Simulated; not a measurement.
# Li7LaAs8, r2SCAN: a self-consistent calculation at fixed positions

Program: an electronic-structure code (development build), plane waves with its own PAW datasets. The cell is a crystal's, with a point defect. It was generated, and needn't be a real material.

## Input

Lengths are in Å, energies in eV and positions fractional. Keys for the starting density, mixing and convergence are left out.

```yaml
crystal:
  lattice:
    - [6.040463, -0.00772, 0.002768]
    - [-0.006987, 5.486146, 0.00481]
    - [0.907857, 0.007565, 9.924361]
  atoms:
    - { symbol: Li, position: [0.936539, 0.374582, 0.281637] }
    - { symbol: La, position: [0.586957, 0.88933, 0.163006] }
    - { symbol: Li, position: [0.127187, 0.6115, 0.66802] }
    - { symbol: Li, position: [0.393624, 0.113452, 0.835125] }
    - { symbol: Li, position: [0.166202, 0.664134, 0.051895] }
    - { symbol: Li, position: [0.322524, 0.16459, 0.453935] }
    - { symbol: Li, position: [0.810968, 0.342903, 0.953318] }
    - { symbol: Li, position: [0.72684, 0.863933, 0.562884] }
    - { symbol: As, position: [0.00675, 0.946787, 0.286836] }
    - { symbol: As, position: [0.482802, 0.357523, 0.205587] }
    - { symbol: As, position: [0.977021, 0.101735, 0.724551] }
    - { symbol: As, position: [0.500682, 0.571312, 0.79373] }
    - { symbol: As, position: [0.186494, 0.131637, 0.09566] }
    - { symbol: As, position: [0.348145, 0.658047, 0.393315] }
    - { symbol: As, position: [0.817524, 0.877005, 0.892754] }
    - { symbol: As, position: [0.661527, 0.331964, 0.601992] }
kpoints:
  mp_grid: { grid: [3, 4, 2], shift: [0.0, 0.0, 0.0] }
magnetization:
  spin_polarized: false
scf:
  occupations: { method: gaussian, width: 0.2722 }
  lower_state_search: "off"
hamiltonian:
  pseudopotentials: { kind: paw }
  xc: r2scan
basis:
  ecutwfc: 500
```

## Result

- Free energy: -46624.9303 eV per cell, -2914.0581 eV per atom (its zero depends on the PAW datasets)
- Energy extrapolated to zero smearing: -46624.8389 eV per cell
- Valence electrons: 152
- k-points at the start of the run: 14
- Spin: not polarised

Electrons near each atom are the smooth valence density's integral over a sphere (radii in Å: Li 1.40, La 1.40, As 1.40). The spheres may overlap, only waves up to 11 Å⁻¹ are summed, and the values aren't ionic charges.

| Atom | Electrons |
|---|---|
| Li 1 | 2.65 |
| La 2 | 8.40 |
| Li 3 | 2.45 |
| Li 4 | 2.55 |
| Li 5 | 2.56 |
| Li 6 | 2.54 |
| Li 7 | 2.58 |
| Li 8 | 2.53 |
| As 9 | 14.20 |
| As 10 | 14.27 |
| As 11 | 14.23 |
| As 12 | 14.04 |
| As 13 | 14.26 |
| As 14 | 13.99 |
| As 15 | 14.24 |
| As 16 | 13.98 |

Long-wave Fourier components of the smooth valence density, as its integral over the cell times exp(-iG·r), in electrons:

| h k l | d, Å | Re | Im |
|---|---|---|---|
| 0 0 1 | 9.924 | 7.23 | -5.38 |
| 1 0 0 | 6.015 | -8.49 | 2.60 |
| 0 1 0 | 5.486 | 12.1 | -6.00 |
| 1 0 1 | 5.366 | -21.6 | 4.67 |
| 0 0 2 | 4.962 | -31.8 | -3.59 |
| 1 0 -1 | 4.947 | 31.7 | -3.79 |
| 0 1 1 | 4.805 | 16.3 | -6.26 |
| 0 1 -1 | 4.798 | 13.6 | 6.71 |
| 1 -1 0 | 4.059 | 42.6 | 5.76 |
| 1 1 0 | 4.048 | 42.9 | 3.45 |
| 1 0 2 | 4.012 | -0.06 | 1.82 |
| 1 -1 1 | 3.839 | 9.56 | 1.21 |
| 1 1 1 | 3.833 | -17.3 | 6.36 |
| 0 1 2 | 3.683 | -37.7 | 2.09 |

This state isn't known to be the ground state.
